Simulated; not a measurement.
# Pt4As8, PBE: a self-consistent calculation at fixed positions

Program: an electronic-structure code (development build), plane waves with its own PAW datasets. The cell is a slab in vacuum. It was generated, and needn't be a real material.

## Input

Lengths are in Å, energies in eV and positions fractional. Keys for the starting density, mixing and convergence are left out.

```yaml
crystal:
  lattice:
    - [8.576481, 0.0, 0.0]
    - [-4.315245, -7.395399, 0.0]
    - [0.0, 0.0, 19.81957186]
  atoms:
    - { symbol: Pt, position: [0.119159, 0.942899, 0.46267957] }
    - { symbol: Pt, position: [0.582625, 0.902864, 0.46333786] }
    - { symbol: Pt, position: [0.573083, 0.371791, 0.45590119] }
    - { symbol: Pt, position: [0.09797, 0.403671, 0.4487942] }
    - { symbol: As, position: [0.699346, 0.093594, 0.54402124] }
    - { symbol: As, position: [0.413197, 0.328232, 0.54960049] }
    - { symbol: As, position: [0.217622, 0.859464, 0.571131] }
    - { symbol: As, position: [0.744298, 0.683283, 0.47251235] }
    - { symbol: As, position: [0.819506, 0.380895, 0.52242232] }
    - { symbol: As, position: [0.104338, 0.190015, 0.51331301] }
    - { symbol: As, position: [0.320786, 0.669323, 0.50578422] }
    - { symbol: As, position: [0.429869, 0.068022, 0.428869] }
kpoints:
  mp_grid: { grid: [3, 3, 1], shift: [0.0, 0.5, 0.0] }
magnetization:
  spin_polarized: false
scf:
  occupations: { method: fermi_dirac, width: 0.0141 }
  lower_state_search: "off"
hamiltonian:
  pseudopotentials: { kind: paw }
  xc: pbe
efield:
  axis: 3
  dipole_correction: true
basis:
  ecutwfc: 420
```

## Result

- Free energy: -88934.4741 eV per cell, -7411.2062 eV per atom (its zero depends on the PAW datasets)
- Energy extrapolated to zero smearing: -88934.4729 eV per cell
- Valence electrons: 192
- k-points at the start of the run: 5
- Spin: not polarised

Electrons near each atom are the smooth valence density's integral over a sphere (radii in Å: Pt 1.40, As 1.40). The spheres may overlap, only waves up to 11 Å⁻¹ are summed, and the values aren't ionic charges.

| Atom | Electrons |
|---|---|
| Pt 1 | 16.96 |
| Pt 2 | 17.31 |
| Pt 3 | 17.38 |
| Pt 4 | 17.03 |
| As 5 | 14.54 |
| As 6 | 14.14 |
| As 7 | 13.75 |
| As 8 | 13.91 |
| As 9 | 14.18 |
| As 10 | 14.34 |
| As 11 | 14.21 |
| As 12 | 14.27 |

Long-wave Fourier components of the smooth valence density, as its integral over the cell times exp(-iG·r), in electrons:

| h k l | d, Å | Re | Im |
|---|---|---|---|
| 0 0 1 | 19.820 | -182 | -8.76 |
| 0 0 2 | 9.910 | 156 | 16.1 |
| 1 -1 0 | 7.431 | -13.1 | -11.9 |
| 1 0 0 | 7.408 | -19.0 | -13.3 |
| 0 1 0 | 7.395 | 12.9 | -18.4 |
| 1 -1 1 | 6.958 | 10.7 | 7.57 |
| 1 -1 -1 | 6.958 | 12.1 | 12.0 |
| 1 0 1 | 6.939 | 19.2 | 15.0 |
| 1 0 -1 | 6.939 | 15.4 | 7.78 |
| 0 1 1 | 6.929 | -10.9 | 17.4 |
| 0 1 -1 | 6.929 | -11.3 | 17.4 |
| 0 0 3 | 6.606 | -119 | -21.0 |
| 1 -1 2 | 5.945 | -5.46 | 0.36 |
| 1 -1 -2 | 5.945 | -8.40 | -8.38 |

This state isn't known to be the ground state.
